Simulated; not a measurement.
# Pd5Ce, r2SCAN +U: a self-consistent calculation at fixed positions

Program: an electronic-structure code (development build), plane waves with its own PAW datasets. The cell matches entry 1525516 of the Crystallography Open Database, at 1.037 times its volume per atom.

## Input

Lengths are in Å, energies in eV and positions fractional. Keys for the starting density, mixing and convergence are left out.

```yaml
crystal:
  lattice:
    - [5.43903215, 0.0, 0.0]
    - [-2.71951607, 4.71033546, 0.0]
    - [0.0, 0.0, 4.22833376]
  atoms:
    - { symbol: Pd, position: [0.3333, 0.6667, 0.0], spin: 0.7 }
    - { symbol: Pd, position: [0.6666, 0.3333, 0.0], spin: 0.7 }
    - { symbol: Ce, position: [0.0, 0.0, 0.0], spin: 0.7 }
    - { symbol: Pd, position: [0.5, 0.0, 0.5], spin: 0.7 }
    - { symbol: Pd, position: [0.5, 0.5, 0.5], spin: 0.7 }
    - { symbol: Pd, position: [0.0, 0.5, 0.5], spin: 0.7 }
  symmetry: { detect: false, time_reversal: true }
kpoints:
  mp_grid: { grid: [4, 4, 4], shift: [0.0, 0.0, 0.5] }
magnetization:
  spin_polarized: true
scf:
  occupations: { method: methfessel_paxton, width: 0.0165 }
hamiltonian:
  pseudopotentials: { kind: paw }
  xc: r2scan
  hubbard:
    projectors: all-electron-ortho-atomic
    sites: [{ species: Ce, l: f, u_eff: 3.89 }]
basis:
  ecutwfc: 500
```

## Result

- Free energy: -41521.1639 eV per cell, -6920.1940 eV per atom (its zero depends on the PAW datasets)
- Energy extrapolated to zero smearing: -41521.1639 eV per cell
- Valence electrons: 102
- k-points at the start of the run: 32
- Spin: collinear
- Total spin moment of the cell: about 0.0 μB

Electrons near each atom are the smooth valence density's integral over a sphere (radii in Å: Pd 1.40, Ce 1.40). The spheres may overlap, only waves up to 11 Å⁻¹ are summed, and the values aren't ionic charges. The spin moments are the program's own, from other spheres that don't overlap.

| Atom | Electrons | Spin moment, μB |
|---|---|---|
| Pd 1 | 17.49 | 0.20 |
| Pd 2 | 17.49 | 0.20 |
| Ce 3 | 9.20 | -1.03 |
| Pd 4 | 17.46 | 0.24 |
| Pd 5 | 17.46 | 0.24 |
| Pd 6 | 17.46 | 0.24 |

Eigenvalues of the Hubbard occupation matrices (spin up; spin down):

- Ce 3 4f: 0.00 0.01 0.01 0.01 0.01 0.01 0.01; 0.01 0.01 0.01 0.01 0.01 0.01 1.00

Long-wave Fourier components of the smooth valence density, as the integral over the cell of the density times exp(-iG·r), in electrons:

| h k l | d, Å | Re | Im |
|---|---|---|---|
| 1 0 0 | 4.710 | -22.2 | 0.00 |
| 1 -1 0 | 4.710 | -22.2 | 0.00 |
| 0 1 0 | 4.710 | -22.2 | 0.00 |
| 0 0 1 | 4.228 | -7.19 | 0.00 |
| 1 0 1 | 3.147 | 4.89 | 0.00 |
| 1 0 -1 | 3.147 | 4.90 | 0.00 |
| 1 -1 1 | 3.147 | 4.90 | 0.00 |
| 1 -1 -1 | 3.147 | 4.89 | 0.00 |
| 0 1 1 | 3.147 | 4.91 | 0.00 |
| 0 1 -1 | 3.147 | 4.90 | 0.00 |
| 2 -1 0 | 2.720 | 14.3 | 0.01 |
| 1 1 0 | 2.720 | 14.3 | 0.01 |
| 1 -2 0 | 2.720 | 14.3 | 0.01 |
| 2 0 0 | 2.355 | 21.1 | -0.01 |

This state isn't known to be the ground state. An open f shell has many self-consistent states, and a run often ends in a higher one.
